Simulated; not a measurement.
# ReC4O4F2, a composed functional: a self-consistent calculation at fixed positions

Program: an electronic-structure code (development build), plane waves with its own PAW datasets. The system is an isolated atom, molecule or cluster in a periodic box.

## Input

Lengths are in Å, energies in eV and positions fractional. Keys for the starting density, mixing and convergence are left out.

```yaml
crystal:
  lattice:
    - [14.737234, 0.0, 0.0]
    - [0.0, 14.737234, 0.0]
    - [0.0, 0.0, 14.737234]
  atoms:
    - { symbol: Re, position: [0.5, 0.5, 0.5], spin: 2 }
    - { symbol: C, position: [0.639488542, 0.5, 0.5] }
    - { symbol: O, position: [0.717522182, 0.5, 0.5] }
    - { symbol: C, position: [0.5, 0.639488542, 0.5] }
    - { symbol: O, position: [0.5, 0.717522182, 0.5] }
    - { symbol: C, position: [0.360511458, 0.5, 0.5] }
    - { symbol: O, position: [0.282477818, 0.5, 0.5] }
    - { symbol: C, position: [0.5, 0.360511458, 0.5] }
    - { symbol: O, position: [0.5, 0.282477818, 0.5] }
    - { symbol: F, position: [0.5, 0.5, 0.638677475] }
    - { symbol: F, position: [0.5, 0.5, 0.361322525] }
kpoints:
  mp_grid: { grid: [1, 1, 1], shift: [0, 0, 0] }
magnetization:
  spin_polarized: true
scf:
  occupations: { method: gaussian, width: 0.0136 }
hamiltonian:
  pseudopotentials: { kind: paw }
  xc:
    exchange: pbe
    correlation: pbe
    exx: [{ coeff: 0.155, omega: 1.101 }, { coeff: 0.032 }]
basis:
  ecutwfc: 420
```

## Result

- Free energy: -15751.4826 eV per cell, -1431.9530 eV per atom (its zero depends on the PAW datasets)
- Valence electrons: 69
- Spin: collinear
- Total spin moment of the cell: about 1.0 μB

Electrons near each atom are the smooth valence density's integral over a sphere (radii in Å: Re 1.40, C 1.06, O 0.95, F 0.96). The spheres may overlap, only waves up to 11 Å⁻¹ are summed, and the values aren't ionic charges. The spin moments are the program's own, from other spheres that don't overlap.

| Atom | Electrons | Spin moment, μB |
|---|---|---|
| Re 1 | 14.08 | 0.35 |
| C 2 | 4.83 | 0.00 |
| O 3 | 5.96 | 0.01 |
| C 4 | 4.83 | 0.00 |
| O 5 | 5.96 | 0.01 |
| C 6 | 4.83 | 0.00 |
| O 7 | 5.96 | 0.01 |
| C 8 | 4.83 | 0.00 |
| O 9 | 5.96 | 0.01 |
| F 10 | 6.66 | 0.13 |
| F 11 | 6.66 | 0.13 |

Long-wave Fourier components of the smooth valence density, as its integral over the cell times exp(-iG·r), in electrons:

| h k l | d, Å | Re | Im |
|---|---|---|---|
| 0 0 1 | 14.737 | -62.5 | 0.00 |
| 0 1 0 | 14.737 | -55.4 | 0.00 |
| 1 0 0 | 14.737 | -55.4 | 0.00 |
| 0 1 1 | 10.421 | 49.2 | 0.00 |
| 0 1 -1 | 10.421 | 49.2 | 0.00 |
| 1 0 1 | 10.421 | 49.2 | 0.00 |
| 1 0 -1 | 10.421 | 49.2 | 0.00 |
| 1 1 0 | 10.421 | 42.3 | 0.00 |
| 1 -1 0 | 10.421 | 42.3 | 0.00 |
| 1 1 1 | 8.508 | -36.4 | 0.00 |
| 1 1 -1 | 8.508 | -36.4 | 0.00 |
| 1 -1 1 | 8.508 | -36.4 | 0.00 |
| 1 -1 -1 | 8.508 | -36.4 | 0.00 |
| 0 0 2 | 7.369 | 47.5 | 0.00 |

This state isn't known to be the ground state.
